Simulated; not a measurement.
# Hg9Ru3Tm3, PBE +U: a self-consistent calculation at fixed positions

Program: an electronic-structure code (development build), plane waves with its own PAW datasets. The cell is a known structure type with other elements put in, at an estimated volume. It was generated, and needn't be a real material.

## Input

Lengths are in Å, energies in eV and positions fractional. Keys for the starting density, mixing and convergence are left out.

```yaml
crystal:
  lattice:
    - [6.902556, 0.0, 0.0]
    - [0.0, 6.902556, 0.0]
    - [0.0, 0.0, 6.902556]
  atoms:
    - { symbol: Hg, position: [0.5, 0.5, 0.5] }
    - { symbol: Hg, position: [0.2113, 0.2113, 0.2113] }
    - { symbol: Hg, position: [0.7887, 0.2113, 0.2113] }
    - { symbol: Hg, position: [0.7887, 0.7887, 0.2113] }
    - { symbol: Hg, position: [0.2113, 0.7887, 0.2113] }
    - { symbol: Hg, position: [0.2113, 0.7887, 0.7887] }
    - { symbol: Hg, position: [0.7887, 0.7887, 0.7887] }
    - { symbol: Hg, position: [0.7887, 0.2113, 0.7887] }
    - { symbol: Hg, position: [0.2113, 0.2113, 0.7887] }
    - { symbol: Ru, position: [0.5, 0.0, 0.0] }
    - { symbol: Ru, position: [0.0, 0.5, 0.0] }
    - { symbol: Ru, position: [0.0, 0.0, 0.5] }
    - { symbol: Tm, position: [0.0, 0.5, 0.5] }
    - { symbol: Tm, position: [0.5, 0.0, 0.5] }
    - { symbol: Tm, position: [0.5, 0.5, 0.0] }
kpoints:
  mp_grid: { grid: [3, 3, 3], shift: [0.0, 0.0, 0.0] }
magnetization:
  spin_polarized: false
scf:
  occupations: { method: fermi_dirac }
hamiltonian:
  pseudopotentials: { kind: paw }
  xc: pbe
  hubbard:
    projectors: all-electron-ortho-atomic
    sites:
      - { species: Ru, l: d, u: 4.25, j: 0.98 }
      - { species: Tm, l: f, u: 2.9, j: 0.62 }
basis:
  ecutwfc: 420
```

## Result

- Free energy: -180680.4234 eV per cell, -12045.3616 eV per atom (its zero depends on the PAW datasets)
- Energy extrapolated to zero smearing: -180679.9039 eV per cell
- Valence electrons: 297
- k-points at the start of the run: 14 (the crystal's symmetry wasn't imposed)
- Spin: not polarised

Electrons near each atom are the smooth valence density's integral over a sphere (radii in Å: Hg 1.40, Ru 1.40, Tm 1.40). The spheres may overlap, only waves up to 11 Å⁻¹ are summed, and the values aren't ionic charges.

| Atom | Electrons |
|---|---|
| Hg 1 | 18.51 |
| Hg 2 | 18.71 |
| Hg 3 | 18.71 |
| Hg 4 | 18.71 |
| Hg 5 | 18.71 |
| Hg 6 | 18.71 |
| Hg 7 | 18.71 |
| Hg 8 | 18.71 |
| Hg 9 | 18.71 |
| Ru 10 | 15.06 |
| Ru 11 | 15.06 |
| Ru 12 | 15.06 |
| Tm 13 | 20.85 |
| Tm 14 | 20.85 |
| Tm 15 | 20.85 |

Eigenvalues of the Hubbard occupation matrices (for one spin):

- Ru 10 4d: 0.68 0.74 0.75 0.90 0.91
- Ru 11 4d: 0.68 0.74 0.75 0.90 0.91
- Ru 12 4d: 0.68 0.74 0.75 0.90 0.91
- Tm 13 4f: 0.83 0.83 0.83 0.98 0.99 0.99 0.99
- Tm 14 4f: 0.83 0.83 0.83 0.98 0.99 0.99 0.99
- Tm 15 4f: 0.83 0.83 0.83 0.98 0.99 0.99 0.99

Long-wave Fourier components of the smooth valence density, as its integral over the cell times exp(-iG·r), in electrons:

| h k l | d, Å | Re | Im |
|---|---|---|---|
| 0 0 1 | 6.903 | 10.3 | 0.00 |
| 0 1 0 | 6.903 | 10.3 | 0.00 |
| 1 0 0 | 6.903 | 10.3 | 0.00 |
| 0 1 1 | 4.881 | -8.54 | 0.00 |
| 0 1 -1 | 4.881 | -8.54 | 0.00 |
| 1 0 1 | 4.881 | -8.54 | 0.00 |
| 1 0 -1 | 4.881 | -8.54 | 0.00 |
| 1 1 0 | 4.881 | -8.54 | 0.00 |
| 1 -1 0 | 4.881 | -8.54 | 0.00 |
| 1 1 1 | 3.985 | 4.84 | 0.00 |
| 1 1 -1 | 3.985 | 4.84 | 0.00 |
| 1 -1 1 | 3.985 | 4.84 | 0.00 |
| 1 -1 -1 | 3.985 | 4.84 | 0.00 |
| 0 0 2 | 3.451 | -0.52 | 0.00 |

This state isn't known to be the ground state.
